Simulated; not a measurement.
# ReO6ZnV2, PBE +U: a self-consistent calculation at fixed positions

Program: an electronic-structure code (development build), plane waves with its own PAW datasets. The cell is a known structure type with other elements put in, then strained and with its atoms displaced. It was generated, and needn't be a real material.

## Input

Lengths are in Å, energies in eV and positions fractional. Keys for the starting density, mixing and convergence are left out.

```yaml
crystal:
  lattice:
    - [-0.002084, 4.976523, -0.00124]
    - [4.983692, -0.002084, 0.008596]
    - [2.484691, 2.488101, -3.53226]
  atoms:
    - { symbol: Re, position: [0.014761, 0.003832, 0.986544], spin: 2.0 }
    - { symbol: O, position: [0.262929, 0.25273, 0.997862] }
    - { symbol: O, position: [0.218113, 0.73868, 0.012817] }
    - { symbol: O, position: [0.763377, 0.739641, 0.99223] }
    - { symbol: O, position: [0.748687, 0.263549, 0.00511] }
    - { symbol: Zn, position: [0.510587, 0.484348, 0.994226] }
    - { symbol: O, position: [0.230341, 0.238817, 0.489509] }
    - { symbol: O, position: [0.789871, 0.763981, 0.479675] }
    - { symbol: V, position: [0.757267, 0.243165, 0.485832], spin: 2.0 }
    - { symbol: V, position: [0.240769, 0.768004, 0.49016], spin: 2.0 }
kpoints:
  mp_grid: { grid: [5, 5, 5], shift: [0.5, 0.0, 0.5] }
magnetization:
  spin_polarized: true
scf:
  occupations: { method: fermi_dirac }
hamiltonian:
  pseudopotentials: { kind: paw }
  xc: pbe
  hubbard:
    projectors: atomic
    sites:
      - { species: Re, l: d, u_eff: 2.41 }
      - { species: V, l: d, u_eff: 5.04 }
    double_counting: amf
basis:
  ecutwfc: 420
```

## Result

- Free energy: -23407.8477 eV per cell, -2340.7848 eV per atom (its zero depends on the PAW datasets)
- Energy extrapolated to zero smearing: -23407.8047 eV per cell
- Valence electrons: 89
- k-points at the start of the run: 63
- Spin: collinear
- Total spin moment of the cell: about 1.1 μB

Electrons near each atom are the smooth valence density's integral over a sphere (radii in Å: Re 1.40, O 0.95, Zn 1.40, V 1.40). The spheres may overlap, only waves up to 11 Å⁻¹ are summed, and the values aren't ionic charges. The spin moments are the program's own, from other spheres that don't overlap.

| Atom | Electrons | Spin moment, μB |
|---|---|---|
| Re 1 | 17.04 | -0.17 |
| O 2 | 6.05 | 0.00 |
| O 3 | 6.09 | 0.01 |
| O 4 | 5.99 | 0.01 |
| O 5 | 6.05 | 0.01 |
| Zn 6 | 15.31 | -0.01 |
| O 7 | 6.03 | 0.01 |
| O 8 | 6.02 | 0.00 |
| V 9 | 11.79 | 0.67 |
| V 10 | 11.81 | 0.66 |

Long-wave Fourier components of the smooth valence density, as its integral over the cell times exp(-iG·r), in electrons:

| h k l | d, Å | Re | Im |
|---|---|---|---|
| 0 1 0 | 4.080 | 1.88 | -1.29 |
| 1 0 1 | 4.071 | -1.11 | 0.16 |
| 1 0 0 | 4.069 | 4.63 | -0.27 |
| 0 1 1 | 4.067 | -2.74 | -0.82 |
| 0 0 1 | 3.536 | 9.95 | -1.46 |
| 1 -1 0 | 3.523 | 9.85 | -5.57 |
| 1 1 1 | 3.520 | 9.48 | 0.33 |
| 1 -1 1 | 2.499 | 20.6 | -0.51 |
| 1 1 0 | 2.497 | 20.8 | 0.83 |
| 1 -1 -1 | 2.492 | 20.5 | -4.21 |
| 1 1 2 | 2.492 | 20.7 | 1.83 |
| 0 2 1 | 2.492 | 20.4 | 2.60 |
| 2 0 1 | 2.488 | 20.3 | -0.46 |
| 0 1 -1 | 2.134 | -4.05 | -0.81 |

This state isn't known to be the ground state.
